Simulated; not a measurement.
# Sb2Ag6S6, a composed functional: a self-consistent calculation at fixed positions

Program: an electronic-structure code (development build), plane waves with its own PAW datasets. The cell is disordered. It was generated, and needn't be a real material.

## Input

Lengths are in Å, energies in eV and positions fractional. Keys for the starting density, mixing and convergence are left out.

```yaml
crystal:
  lattice:
    - [7.077527, 1.218464, 0.154682]
    - [0.465365, 6.888687, -0.22671]
    - [-0.54665, 1.059586, 6.470501]
  atoms:
    - { symbol: Sb, position: [0.564576, 0.615408, 0.737558] }
    - { symbol: Sb, position: [0.201606, 0.92655, 0.775799] }
    - { symbol: Ag, position: [0.668582, 0.44596, 0.181225] }
    - { symbol: Ag, position: [0.351729, 0.771967, 0.32802] }
    - { symbol: Ag, position: [0.362882, 0.160152, 0.063389] }
    - { symbol: Ag, position: [0.493753, 0.091648, 0.532123] }
    - { symbol: Ag, position: [0.163875, 0.51327, 0.626721] }
    - { symbol: Ag, position: [0.909018, 0.054719, 0.420041] }
    - { symbol: S, position: [0.904033, 0.287824, 0.758432] }
    - { symbol: S, position: [0.066245, 0.369898, 0.270784] }
    - { symbol: S, position: [0.85847, 0.808003, 0.775485] }
    - { symbol: S, position: [0.93806, 0.741854, 0.186635] }
    - { symbol: S, position: [0.752874, 0.079339, 0.012913] }
    - { symbol: S, position: [0.237502, 0.572145, 0.027174] }
kpoints:
  mp_grid: { grid: [3, 3, 3], shift: [0.0, 0.5, 0.0] }
magnetization:
  spin_polarized: false
scf:
  occupations: { method: cold, width: 0.0271 }
  lower_state_search: "off"
hamiltonian:
  pseudopotentials: { kind: paw }
  xc: { exchange: { slater: 0.73, pbe: 0.27 }, correlation: pbesol }
basis:
  ecutwfc: 420
```

## Result

- Free energy: -62676.2683 eV per cell, -4476.8763 eV per atom (its zero depends on the PAW datasets)
- Energy extrapolated to zero smearing: -62676.2680 eV per cell
- Valence electrons: 180
- k-points at the start of the run: 14
- Spin: not polarised

Electrons near each atom are the smooth valence density's integral over a sphere (radii in Å: Sb 1.40, Ag 1.40, S 1.32). The spheres may overlap, only waves up to 11 Å⁻¹ are summed, and the values aren't ionic charges.

| Atom | Electrons |
|---|---|
| Sb 1 | 12.90 |
| Sb 2 | 12.97 |
| Ag 3 | 17.83 |
| Ag 4 | 17.87 |
| Ag 5 | 17.88 |
| Ag 6 | 17.81 |
| Ag 7 | 17.87 |
| Ag 8 | 17.90 |
| S 9 | 5.02 |
| S 10 | 5.06 |
| S 11 | 5.09 |
| S 12 | 5.04 |
| S 13 | 5.03 |
| S 14 | 5.12 |

Long-wave Fourier components of the smooth valence density, as its integral over the cell times exp(-iG·r), in electrons:

| h k l | d, Å | Re | Im |
|---|---|---|---|
| 1 0 0 | 6.968 | -15.0 | -18.9 |
| 0 1 0 | 6.654 | 7.61 | -1.57 |
| 0 0 1 | 6.516 | -15.8 | -5.06 |
| 1 1 0 | 5.522 | 13.3 | -2.90 |
| 0 1 1 | 5.004 | -21.8 | -9.29 |
| 1 0 -1 | 4.920 | -17.7 | -4.40 |
| 1 0 1 | 4.613 | 3.98 | 9.71 |
| 0 1 -1 | 4.371 | -2.22 | -5.10 |
| 1 1 1 | 4.344 | -12.6 | -21.4 |
| 1 -1 0 | 4.321 | -12.7 | -5.81 |
| 1 1 -1 | 4.093 | 0.74 | 3.12 |
| 1 -1 -1 | 3.832 | 24.2 | -33.9 |
| 2 0 0 | 3.484 | -2.95 | 9.48 |
| 2 1 0 | 3.446 | 18.1 | 38.0 |

This state isn't known to be the ground state.
